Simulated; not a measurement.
# Ba4Ni4Sb4, a composed functional: a self-consistent calculation at fixed positions

Program: an electronic-structure code (development build), plane waves with its own PAW datasets. The cell is a known structure type with other elements put in, then strained and with its atoms displaced. It was generated, and needn't be a real material.

## Input

Lengths are in Å, energies in eV and positions fractional. Keys for the starting density, mixing and convergence are left out.

```yaml
crystal:
  lattice:
    - [6.039386, 0.080906, -0.031621]
    - [0.056861, 4.505816, -0.05026]
    - [-0.063533, -0.143688, 12.044099]
  atoms:
    - { symbol: Ba, position: [0.107781, 0.243748, 0.35198] }
    - { symbol: Ba, position: [0.384983, 0.753221, 0.864672] }
    - { symbol: Ba, position: [0.630544, 0.269812, 0.130304] }
    - { symbol: Ba, position: [0.865199, 0.768103, 0.642889] }
    - { symbol: Ni, position: [0.076773, 0.256252, 0.048391] }
    - { symbol: Ni, position: [0.403614, 0.77289, 0.544349] }
    - { symbol: Ni, position: [0.606667, 0.258138, 0.450414] }
    - { symbol: Ni, position: [0.909551, 0.730743, 0.955793] }
    - { symbol: Sb, position: [0.352801, 0.232266, 0.616989] }
    - { symbol: Sb, position: [0.127617, 0.76457, 0.12839] }
    - { symbol: Sb, position: [0.869757, 0.267068, 0.883783] }
    - { symbol: Sb, position: [0.630325, 0.760721, 0.386675] }
kpoints:
  mp_grid: { grid: [3, 4, 2], shift: [0.5, 0.5, 0.5] }
magnetization:
  spin_polarized: false
scf:
  occupations: { method: fermi_dirac, width: 0.0286 }
  lower_state_search: "off"
hamiltonian:
  pseudopotentials: { kind: paw }
  xc:
    exchange: { pbe: { weight: 1.0, kappa: 0.966, mu: 0.2178 } }
    correlation: pbe
basis:
  ecutwfc: 420
```

## Result

- Free energy: -73116.1051 eV per cell, -6093.0088 eV per atom (its zero depends on the PAW datasets)
- Energy extrapolated to zero smearing: -73116.0892 eV per cell
- Valence electrons: 172
- k-points at the start of the run: 12
- Spin: not polarised

Electrons near each atom are the smooth valence density's integral over a sphere (radii in Å: Ba 1.40, Ni 1.38, Sb 1.40). The spheres may overlap, only waves up to 11 Å⁻¹ are summed, and the values aren't ionic charges.

| Atom | Electrons |
|---|---|
| Ba 1 | 7.40 |
| Ba 2 | 7.38 |
| Ba 3 | 7.40 |
| Ba 4 | 7.40 |
| Ni 5 | 17.92 |
| Ni 6 | 17.94 |
| Ni 7 | 17.81 |
| Ni 8 | 17.91 |
| Sb 9 | 13.37 |
| Sb 10 | 13.34 |
| Sb 11 | 13.45 |
| Sb 12 | 13.40 |

Long-wave Fourier components of the smooth valence density, as its integral over the cell times exp(-iG·r), in electrons:

| h k l | d, Å | Re | Im |
|---|---|---|---|
| 0 0 1 | 12.041 | 0.26 | -1.54 |
| 1 0 0 | 6.038 | 3.38 | 2.80 |
| 0 0 2 | 6.021 | 54.5 | -0.13 |
| 1 0 -1 | 5.419 | 63.6 | 2.96 |
| 1 0 1 | 5.375 | 64.9 | -0.16 |
| 0 1 0 | 4.504 | 1.12 | -0.20 |
| 1 0 -2 | 4.285 | 36.5 | 5.52 |
| 0 1 -1 | 4.250 | -2.15 | -1.23 |
| 1 0 2 | 4.242 | -38.1 | 1.24 |
| 0 1 1 | 4.187 | -10.5 | -0.78 |
| 0 0 3 | 4.014 | -0.69 | -0.40 |
| 1 1 0 | 3.655 | -1.62 | -7.32 |
| 0 1 -2 | 3.647 | -0.92 | 4.05 |
| 0 1 2 | 3.567 | -0.87 | -4.62 |

This state isn't known to be the ground state.
